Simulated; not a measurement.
# In8Ni2La2, r2SCAN: a self-consistent calculation at fixed positions

Program: an electronic-structure code (development build), plane waves with its own PAW datasets. The cell is strained, with displaced atoms. It was generated, and needn't be a real material.

## Input

Lengths are in Å, energies in eV and positions fractional. Keys for the starting density, mixing and convergence are left out.

```yaml
crystal:
  lattice:
    - [4.57631, 0.01049, 0.020615]
    - [2.268384, -8.606875, -0.02135]
    - [-0.033214, -0.027062, -7.362822]
  atoms:
    - { symbol: In, position: [0.510549, 0.023091, 0.988419] }
    - { symbol: In, position: [0.530651, 0.98821, 0.503364] }
    - { symbol: Ni, position: [0.770759, 0.448874, 0.750035] }
    - { symbol: Ni, position: [0.224509, 0.545889, 0.240931] }
    - { symbol: In, position: [0.279313, 0.371928, 0.938685] }
    - { symbol: In, position: [0.716968, 0.618487, 0.439304] }
    - { symbol: In, position: [0.681225, 0.629639, 0.062465] }
    - { symbol: In, position: [0.295508, 0.388415, 0.540603] }
    - { symbol: La, position: [0.178086, 0.750823, 0.737082] }
    - { symbol: La, position: [0.895368, 0.237923, 0.255931] }
    - { symbol: In, position: [0.94139, 0.146088, 0.752577] }
    - { symbol: In, position: [0.111483, 0.841451, 0.244474] }
kpoints:
  mp_grid: { grid: [4, 2, 3], shift: [0.5, 0.5, 0.0] }
magnetization:
  spin_polarized: false
scf:
  occupations: { method: gaussian, width: 0.0411 }
  lower_state_search: "off"
hamiltonian:
  pseudopotentials: { kind: paw }
  xc: r2scan
basis:
  ecutwfc: 500
```

## Result

- Free energy: -69119.7080 eV per cell, -5759.9757 eV per atom (its zero depends on the PAW datasets)
- Energy extrapolated to zero smearing: -69119.7052 eV per cell
- Valence electrons: 162
- k-points at the start of the run: 12
- Spin: not polarised

Electrons near each atom are the smooth valence density's integral over a sphere (radii in Å: In 1.40, Ni 1.38, La 1.40). The spheres may overlap, only waves up to 11 Å⁻¹ are summed, and the values aren't ionic charges.

| Atom | Electrons |
|---|---|
| In 1 | 11.41 |
| In 2 | 11.40 |
| Ni 3 | 17.56 |
| Ni 4 | 17.65 |
| In 5 | 11.54 |
| In 6 | 11.58 |
| In 7 | 11.54 |
| In 8 | 11.55 |
| La 9 | 8.15 |
| La 10 | 8.13 |
| In 11 | 11.49 |
| In 12 | 11.48 |

Long-wave Fourier components of the smooth valence density, as its integral over the cell times exp(-iG·r), in electrons:

| h k l | d, Å | Re | Im |
|---|---|---|---|
| 0 1 0 | 8.612 | -29.2 | -0.36 |
| 0 0 1 | 7.362 | -0.05 | -0.37 |
| 0 1 1 | 5.617 | 23.4 | -0.09 |
| 0 1 -1 | 5.576 | -21.7 | -4.44 |
| 1 0 0 | 4.428 | -1.01 | -2.63 |
| 1 1 0 | 4.418 | -4.79 | -1.52 |
| 0 2 0 | 4.306 | 27.0 | -2.02 |
| 1 0 -1 | 3.812 | 17.9 | -1.45 |
| 1 1 -1 | 3.800 | -19.6 | -0.68 |
| 1 1 1 | 3.777 | 19.6 | 0.49 |
| 1 0 1 | 3.777 | -19.6 | -3.18 |
| 0 2 1 | 3.729 | -15.3 | -2.69 |
| 0 2 -1 | 3.705 | 11.3 | -6.05 |
| 0 0 2 | 3.681 | -13.5 | 0.12 |

This state isn't known to be the ground state.
